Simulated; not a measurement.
# Ba2Zn2SeSO2, a composed functional: a self-consistent calculation at fixed positions

Program: an electronic-structure code (development build), plane waves with its own PAW datasets. The cell is a crystal's, with a point defect. It was generated, and needn't be a real material.

## Input

Lengths are in Å, energies in eV and positions fractional. Keys for the starting density, mixing and convergence are left out.

```yaml
crystal:
  lattice:
    - [4.129624, 0.029808, -0.001256]
    - [2.016457, -6.567395, -0.173877]
    - [0.00194, -0.164905, -6.294047]
  atoms:
    - { symbol: Ba, position: [0.370287, 0.218938, 0.761612] }
    - { symbol: Ba, position: [0.607083, 0.79314, 0.272064] }
    - { symbol: Zn, position: [0.095047, 0.807231, 0.727235] }
    - { symbol: Zn, position: [0.904386, 0.201013, 0.246725] }
    - { symbol: Se, position: [0.691981, 0.614622, 0.752166] }
    - { symbol: S, position: [0.313348, 0.413178, 0.247261] }
    - { symbol: O, position: [0.999747, 0.05939, 0.98071] }
    - { symbol: O, position: [0.989241, 0.035626, 0.513941] }
kpoints:
  mp_grid: { grid: [3, 2, 2], shift: [0, 0, 0] }
magnetization:
  spin_polarized: false
scf:
  occupations: { method: fermi_dirac, width: 0.0148 }
hamiltonian:
  pseudopotentials: { kind: paw }
  xc:
    exchange: pbe
    correlation: pbe
    exx: { coeff: 0.249, omega: 0.218 }
basis:
  ecutwfc: 420
```

## Result

The hybrid ran on the mesh above. Its free energy and density were then corrected to a 5×3×3 mesh, by adding the change that a PBE run showed between the two meshes.

- Free energy: -26063.2517 eV per cell, -3257.9065 eV per atom (its zero depends on the PAW datasets)
- Valence electrons: 78
- k-points at the start of the run: 8
- Spin: not polarised

Electrons near each atom are the smooth valence density's integral over a sphere (radii in Å: Ba 1.40, Zn 1.40, Se 1.40, S 1.32, O 0.95). The spheres may overlap, only waves up to 11 Å⁻¹ are summed, and the values aren't ionic charges.

| Atom | Electrons |
|---|---|
| Ba 1 | 7.37 |
| Ba 2 | 7.30 |
| Zn 3 | 11.39 |
| Zn 4 | 11.51 |
| Se 5 | 15.16 |
| S 6 | 5.34 |
| O 7 | 5.63 |
| O 8 | 5.66 |

Long-wave Fourier components of the smooth valence density, as its integral over the cell times exp(-iG·r), in electrons:

| h k l | d, Å | Re | Im |
|---|---|---|---|
| 0 1 0 | 6.575 | 6.17 | 3.17 |
| 0 0 1 | 6.287 | -1.51 | 10.7 |
| 0 1 1 | 4.668 | -19.1 | -8.70 |
| 0 1 -1 | 4.429 | 17.1 | 1.79 |
| 1 0 0 | 3.956 | 12.6 | 8.14 |
| 1 1 0 | 3.923 | 11.9 | -11.4 |
| 1 0 -1 | 3.371 | -2.25 | 1.63 |
| 1 1 1 | 3.354 | -1.66 | -4.14 |
| 1 0 1 | 3.327 | 0.81 | -1.62 |
| 1 1 -1 | 3.304 | -0.36 | 1.20 |
| 0 2 0 | 3.288 | -10.1 | -12.9 |
| 0 0 2 | 3.144 | -28.9 | -0.74 |
| 1 -1 0 | 3.028 | 19.7 | -0.27 |
| 1 2 0 | 2.984 | 16.3 | -1.46 |

This state isn't known to be the ground state.
